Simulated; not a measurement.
# Si2Cl6, PBE: a self-consistent calculation at fixed positions

Program: an electronic-structure code (development build), plane waves with its own PAW datasets. The cell is a known structure type with other elements put in, then strained and with its atoms displaced. It was generated, and needn't be a real material.

## Input

Lengths are in Å, energies in eV and positions fractional. Keys for the starting density, mixing and convergence are left out.

```yaml
crystal:
  lattice:
    - [6.264624, 0.178329, -0.008367]
    - [-2.977875, 5.221382, -0.019029]
    - [-0.008909, -0.028538, 6.47451]
  atoms:
    - { symbol: Si, position: [0.352972, 0.690485, 0.262031] }
    - { symbol: Si, position: [0.678673, 0.347552, 0.740952] }
    - { symbol: Cl, position: [0.04788, 0.371616, 0.212393] }
    - { symbol: Cl, position: [0.665581, 0.027772, 0.764247] }
    - { symbol: Cl, position: [0.686508, 0.735981, 0.248723] }
    - { symbol: Cl, position: [0.946347, 0.599505, 0.761309] }
    - { symbol: Cl, position: [0.332339, 0.95274, 0.296241] }
    - { symbol: Cl, position: [0.356747, 0.254174, 0.725819] }
kpoints:
  mp_grid: { grid: [3, 4, 3], shift: [0.5, 0.5, 0.5] }
magnetization:
  spin_polarized: false
scf:
  occupations: { method: fermi_dirac }
  lower_state_search: "off"
hamiltonian:
  pseudopotentials: { kind: paw }
  xc: pbe
basis:
  ecutwfc: 420
```

## Result

- Free energy: -7745.8207 eV per cell, -968.2276 eV per atom (its zero depends on the PAW datasets)
- Energy extrapolated to zero smearing: -7745.7085 eV per cell
- Valence electrons: 50
- k-points at the start of the run: 18
- Spin: not polarised

Electrons near each atom are the smooth valence density's integral over a sphere (radii in Å: Si 1.40, Cl 1.28). The spheres may overlap, only waves up to 11 Å⁻¹ are summed, and the values aren't ionic charges.

| Atom | Electrons |
|---|---|
| Si 1 | 5.31 |
| Si 2 | 5.94 |
| Cl 3 | 6.32 |
| Cl 4 | 6.44 |
| Cl 5 | 6.33 |
| Cl 6 | 6.63 |
| Cl 7 | 6.65 |
| Cl 8 | 6.47 |

Long-wave Fourier components of the smooth valence density, as its integral over the cell times exp(-iG·r), in electrons:

| h k l | d, Å | Re | Im |
|---|---|---|---|
| 0 0 1 | 6.474 | -0.64 | 0.26 |
| 1 0 0 | 5.530 | -3.43 | 1.27 |
| 0 1 0 | 5.304 | -0.62 | 0.11 |
| 1 -1 0 | 5.258 | -6.17 | -0.69 |
| 1 0 -1 | 4.219 | 8.96 | 2.92 |
| 1 0 1 | 4.191 | -3.85 | 1.04 |
| 0 1 -1 | 4.120 | -10.8 | -0.03 |
| 1 -1 1 | 4.087 | 8.56 | 1.21 |
| 0 1 1 | 4.086 | 7.23 | -0.76 |
| 1 -1 -1 | 4.077 | -9.22 | 3.52 |
| 0 0 2 | 3.237 | -24.0 | 0.45 |
| 1 1 0 | 3.157 | -12.8 | -0.79 |
| 2 -1 0 | 3.128 | -7.23 | 1.90 |
| 1 -2 0 | 3.005 | -2.21 | 0.71 |

This state isn't known to be the ground state.
